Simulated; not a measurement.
# BiO8Be2Ag, a composed functional: a self-consistent calculation at fixed positions

Program: an electronic-structure code (development build), plane waves with its own PAW datasets. The cell is a known structure type with other elements put in, at an estimated volume, with no exact symmetry. It was generated, and needn't be a real material.

## Input

Lengths are in Å, energies in eV and positions fractional. Keys for the starting density, mixing and convergence are left out.

```yaml
crystal:
  lattice:
    - [-0.08469658, 4.9900636, -0.01040817]
    - [4.85245948, -0.08469658, 0.07179173]
    - [2.30016486, 2.46482008, -5.92849452]
  atoms:
    - { symbol: Bi, position: [0.50065, 0.474701, 0.022086] }
    - { symbol: O, position: [0.184425, 0.360802, 0.845781] }
    - { symbol: O, position: [0.654299, 0.046366, 0.138441] }
    - { symbol: O, position: [0.926958, 0.838037, 0.874597] }
    - { symbol: O, position: [0.187153, 0.799273, 0.166868] }
    - { symbol: Be, position: [0.011541, 0.014362, 0.001136] }
    - { symbol: O, position: [0.741372, 0.42604, 0.6454] }
    - { symbol: O, position: [0.59167, 0.394643, 0.335541] }
    - { symbol: O, position: [0.556803, 0.924819, 0.679493] }
    - { symbol: O, position: [0.084906, 0.221644, 0.315753] }
    - { symbol: Ag, position: [0.244096, 0.745011, 0.480882] }
    - { symbol: Be, position: [0.735109, 0.249103, 0.505039] }
kpoints:
  mp_grid: { grid: [4, 4, 3], shift: [0.5, 0.5, 0.5] }
magnetization:
  spin_polarized: false
scf:
  occupations: { method: fermi_dirac }
  lower_state_search: "off"
hamiltonian:
  pseudopotentials: { kind: paw }
  xc: { exchange: { rpbe: 0.59, slater: 0.41 }, correlation: pbe }
basis:
  ecutwfc: 420
```

## Result

- Free energy: -24403.0925 eV per cell, -2033.5910 eV per atom (its zero depends on the PAW datasets)
- Energy extrapolated to zero smearing: -24402.8657 eV per cell
- Valence electrons: 86
- k-points at the start of the run: 24
- Spin: not polarised

Electrons near each atom are the smooth valence density's integral over a sphere (radii in Å: Bi 1.40, O 0.95, Be 1.31, Ag 1.40). The spheres may overlap, only waves up to 11 Å⁻¹ are summed, and the values aren't ionic charges.

| Atom | Electrons |
|---|---|
| Bi 1 | 12.55 |
| O 2 | 5.42 |
| O 3 | 5.43 |
| O 4 | 5.45 |
| O 5 | 5.41 |
| Be 6 | 3.99 |
| O 7 | 5.47 |
| O 8 | 5.48 |
| O 9 | 5.38 |
| O 10 | 5.41 |
| Ag 11 | 17.65 |
| Be 12 | 4.87 |

Long-wave Fourier components of the smooth valence density, as its integral over the cell times exp(-iG·r), in electrons:

| h k l | d, Å | Re | Im |
|---|---|---|---|
| 0 0 1 | 5.957 | -2.08 | -4.60 |
| 1 0 1 | 4.606 | -9.99 | 11.2 |
| 1 0 0 | 4.595 | -8.43 | -10.2 |
| 0 1 0 | 4.537 | -7.24 | 8.17 |
| 0 1 1 | 4.447 | -4.99 | -10.7 |
| 1 -1 0 | 3.538 | -6.56 | -1.73 |
| 1 1 1 | 3.419 | -7.23 | -2.39 |
| 0 1 -1 | 3.117 | 1.20 | -6.65 |
| 1 0 2 | 3.112 | 4.11 | 1.26 |
| 1 0 -1 | 3.102 | 2.86 | 6.23 |
| 1 -1 1 | 3.074 | 19.4 | 4.05 |
| 0 1 2 | 3.030 | -4.45 | 7.90 |
| 1 -1 -1 | 3.011 | 23.8 | -0.56 |
| 1 1 0 | 2.988 | 21.0 | 4.11 |

This state isn't known to be the ground state.
